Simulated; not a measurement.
# Zr2Pd6Si6, r2SCAN: a self-consistent calculation at fixed positions

Program: an electronic-structure code (development build), plane waves with its own PAW datasets. The cell is strained, with displaced atoms. It was generated, and needn't be a real material.

## Input

Lengths are in Å, energies in eV and positions fractional. Keys for the starting density, mixing and convergence are left out.

```yaml
crystal:
  lattice:
    - [3.791218, 0.004339, -0.000573]
    - [1.886761, -7.73709, 0.004086]
    - [0.001059, 0.003959, -7.009598]
  atoms:
    - { symbol: Zr, position: [0.013746, 0.99029, 0.761092] }
    - { symbol: Zr, position: [0.99601, 0.024997, 0.254354] }
    - { symbol: Pd, position: [0.150624, 0.650745, 0.446641] }
    - { symbol: Pd, position: [0.830971, 0.356591, 0.95648] }
    - { symbol: Pd, position: [0.827993, 0.357401, 0.539976] }
    - { symbol: Pd, position: [0.18099, 0.646228, 0.050499] }
    - { symbol: Pd, position: [0.657296, 0.68165, 0.739795] }
    - { symbol: Pd, position: [0.339862, 0.324447, 0.247927] }
    - { symbol: Si, position: [0.418808, 0.13202, 0.95629] }
    - { symbol: Si, position: [0.596105, 0.846676, 0.470794] }
    - { symbol: Si, position: [0.589331, 0.847387, 0.036743] }
    - { symbol: Si, position: [0.45121, 0.143944, 0.520021] }
    - { symbol: Si, position: [0.255589, 0.485111, 0.75106] }
    - { symbol: Si, position: [0.732698, 0.52324, 0.24289] }
kpoints:
  mp_grid: { grid: [5, 3, 3], shift: [0.0, 0.5, 0.5] }
magnetization:
  spin_polarized: false
scf:
  occupations: { method: gaussian, width: 0.1282 }
  lower_state_search: "off"
hamiltonian:
  pseudopotentials: { kind: paw }
  xc: r2scan
basis:
  ecutwfc: 500
```

## Result

- Free energy: -54148.4374 eV per cell, -3867.7455 eV per atom (its zero depends on the PAW datasets)
- Energy extrapolated to zero smearing: -54148.4206 eV per cell
- Valence electrons: 156
- k-points at the start of the run: 23
- Spin: not polarised

Electrons near each atom are the smooth valence density's integral over a sphere (radii in Å: Zr 1.40, Pd 1.40, Si 1.40). The spheres may overlap, only waves up to 11 Å⁻¹ are summed, and the values aren't ionic charges.

| Atom | Electrons |
|---|---|
| Zr 1 | 10.16 |
| Zr 2 | 10.09 |
| Pd 3 | 17.67 |
| Pd 4 | 17.59 |
| Pd 5 | 17.58 |
| Pd 6 | 17.67 |
| Pd 7 | 17.77 |
| Pd 8 | 17.74 |
| Si 9 | 3.81 |
| Si 10 | 3.93 |
| Si 11 | 3.81 |
| Si 12 | 3.80 |
| Si 13 | 3.69 |
| Si 14 | 3.86 |

Long-wave Fourier components of the smooth valence density, as its integral over the cell times exp(-iG·r), in electrons:

| h k l | d, Å | Re | Im |
|---|---|---|---|
| 0 1 0 | 7.739 | -32.7 | 0.49 |
| 0 0 1 | 7.010 | -0.37 | -2.11 |
| 0 1 -1 | 5.198 | 13.7 | -2.59 |
| 0 1 1 | 5.192 | -12.8 | 0.60 |
| 0 2 0 | 3.870 | -14.7 | -0.62 |
| 1 0 0 | 3.684 | 20.0 | 0.46 |
| 1 1 0 | 3.680 | 15.0 | -0.90 |
| 0 0 2 | 3.505 | 6.10 | 0.45 |
| 0 2 -1 | 3.389 | -1.71 | -0.11 |
| 0 2 1 | 3.386 | 4.90 | 1.05 |
| 1 0 1 | 3.262 | -30.5 | -3.52 |
| 1 0 -1 | 3.260 | 28.5 | -1.42 |
| 1 1 1 | 3.259 | 32.8 | -1.09 |
| 1 1 -1 | 3.259 | -28.6 | 0.44 |

This state isn't known to be the ground state.
